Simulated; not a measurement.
# Sr2Be2Cl2, HSE06: a self-consistent calculation at fixed positions

Program: an electronic-structure code (development build), plane waves with its own PAW datasets. The cell is a known structure type with other elements put in, then strained and with its atoms displaced. It was generated, and needn't be a real material.

## Input

Lengths are in Å, energies in eV and positions fractional. Keys for the starting density, mixing and convergence are left out.

```yaml
crystal:
  lattice:
    - [3.982408, -0.06488, 0.007068]
    - [-0.06488, 4.068427, 0.007517]
    - [0.012112, 0.012881, 7.168132]
  atoms:
    - { symbol: Sr, position: [0.021992, 0.495386, 0.164088] }
    - { symbol: Sr, position: [0.51257, 0.97059, 0.825573] }
    - { symbol: Be, position: [0.993849, 0.011632, 0.985182] }
    - { symbol: Be, position: [0.504455, 0.477939, 0.006746] }
    - { symbol: Cl, position: [0.01245, 0.473129, 0.683059] }
    - { symbol: Cl, position: [0.512762, 0.992969, 0.318344] }
kpoints:
  mp_grid: { grid: [3, 3, 2], shift: [0, 0, 0] }
magnetization:
  spin_polarized: false
scf:
  occupations: { method: fermi_dirac }
hamiltonian:
  pseudopotentials: { kind: paw }
  xc: hse06
basis:
  ecutwfc: 420
```

## Result

The hybrid ran on the mesh above. Its free energy and density were then corrected to a 5×5×3 mesh, by adding the change that a PBE run showed between the two meshes.

- Free energy: -9434.2939 eV per cell, -1572.3823 eV per atom (its zero depends on the PAW datasets)
- Valence electrons: 38
- k-points at the start of the run: 10
- Spin: not polarised

Electrons near each atom are the smooth valence density's integral over a sphere (radii in Å: Sr 1.40, Be 1.31, Cl 1.28). The spheres may overlap, only waves up to 11 Å⁻¹ are summed, and the values aren't ionic charges.

| Atom | Electrons |
|---|---|
| Sr 1 | 8.47 |
| Sr 2 | 8.48 |
| Be 3 | 2.14 |
| Be 4 | 2.15 |
| Cl 5 | 6.23 |
| Cl 6 | 6.23 |

Long-wave Fourier components of the smooth valence density, as its integral over the cell times exp(-iG·r), in electrons:

| h k l | d, Å | Re | Im |
|---|---|---|---|
| 0 0 1 | 7.168 | 6.43 | 0.36 |
| 0 1 0 | 4.067 | 0.02 | 0.15 |
| 1 0 0 | 3.981 | -0.10 | -0.27 |
| 0 0 2 | 3.584 | -9.61 | -0.24 |
| 0 1 1 | 3.543 | -0.60 | 2.32 |
| 0 1 -1 | 3.531 | -0.20 | -1.47 |
| 1 0 1 | 3.485 | -0.10 | -1.81 |
| 1 0 -1 | 3.475 | 0.72 | 1.56 |
| 1 -1 0 | 2.892 | -14.2 | 3.05 |
| 1 1 0 | 2.800 | -14.0 | -0.14 |
| 0 1 2 | 2.694 | -1.54 | 11.0 |
| 0 1 -2 | 2.684 | 0.79 | -11.5 |
| 1 -1 -1 | 2.682 | 0.04 | 0.30 |
| 1 -1 1 | 2.682 | -1.32 | 0.33 |

This state isn't known to be the ground state.
